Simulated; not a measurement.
# Au4Pb2P4, PBE: a self-consistent calculation at fixed positions

Program: an electronic-structure code (development build), plane waves with its own PAW datasets. The cell is a slab in vacuum. It was generated, and needn't be a real material.

## Input

Lengths are in Å, energies in eV and positions fractional. Keys for the starting density, mixing and convergence are left out.

```yaml
crystal:
  lattice:
    - [5.874537, 0.0, 0.0]
    - [0.008142, 11.199755, 0.0]
    - [0.0, 0.0, 13.544395]
  atoms:
    - { symbol: Au, position: [0.667877, 0.760207, 0.202629] }
    - { symbol: Au, position: [0.506139, 0.255028, 0.100089] }
    - { symbol: Au, position: [0.08525, 0.008493, 0.151341] }
    - { symbol: Au, position: [0.09263, 0.510715, 0.153871] }
    - { symbol: Pb, position: [0.059292, 0.75106, 0.026936] }
    - { symbol: Pb, position: [0.970454, 0.251875, 0.040147] }
    - { symbol: P, position: [0.700919, 0.963316, 0.195755] }
    - { symbol: P, position: [0.460253, 0.462447, 0.100248] }
    - { symbol: P, position: [0.467568, 0.049905, 0.104462] }
    - { symbol: P, position: [0.711508, 0.552936, 0.195638] }
kpoints:
  mp_grid: { grid: [3, 2, 1], shift: [0.5, 0.5, 0.0] }
magnetization:
  spin_polarized: false
scf:
  occupations: { method: fermi_dirac, width: 0.0124 }
  lower_state_search: "off"
hamiltonian:
  pseudopotentials: { kind: paw }
  xc: pbe
basis:
  ecutwfc: 420
```

## Result

- Free energy: -79429.9947 eV per cell, -7942.9995 eV per atom (its zero depends on the PAW datasets)
- Energy extrapolated to zero smearing: -79429.9944 eV per cell
- Valence electrons: 124
- k-points at the start of the run: 3
- Spin: not polarised

Electrons near each atom are the smooth valence density's integral over a sphere (radii in Å: Au 1.40, Pb 1.40, P 1.39). The spheres may overlap, only waves up to 11 Å⁻¹ are summed, and the values aren't ionic charges.

| Atom | Electrons |
|---|---|
| Au 1 | 17.93 |
| Au 2 | 17.97 |
| Au 3 | 17.86 |
| Au 4 | 17.90 |
| Pb 5 | 11.77 |
| Pb 6 | 11.83 |
| P 7 | 4.84 |
| P 8 | 4.73 |
| P 9 | 4.85 |
| P 10 | 4.68 |

Long-wave Fourier components of the smooth valence density, as its integral over the cell times exp(-iG·r), in electrons:

| h k l | d, Å | Re | Im |
|---|---|---|---|
| 0 0 1 | 13.544 | 78.6 | -79.3 |
| 0 1 0 | 11.200 | 0.55 | 0.23 |
| 0 1 1 | 8.631 | 6.54 | -10.7 |
| 0 1 -1 | 8.631 | -6.64 | -9.23 |
| 0 0 2 | 6.772 | -2.78 | -81.0 |
| 1 0 0 | 5.875 | 15.6 | 1.07 |
| 0 1 2 | 5.795 | -9.43 | -20.6 |
| 0 1 -2 | 5.795 | 7.66 | -20.0 |
| 0 2 0 | 5.600 | -9.88 | -1.54 |
| 1 0 1 | 5.389 | 19.8 | -9.86 |
| 1 0 -1 | 5.389 | 9.41 | -2.48 |
| 1 1 0 | 5.204 | -9.33 | 10.7 |
| 1 -1 0 | 5.201 | 9.63 | -7.46 |
| 0 2 1 | 5.175 | -15.1 | -6.96 |

This state isn't known to be the ground state.
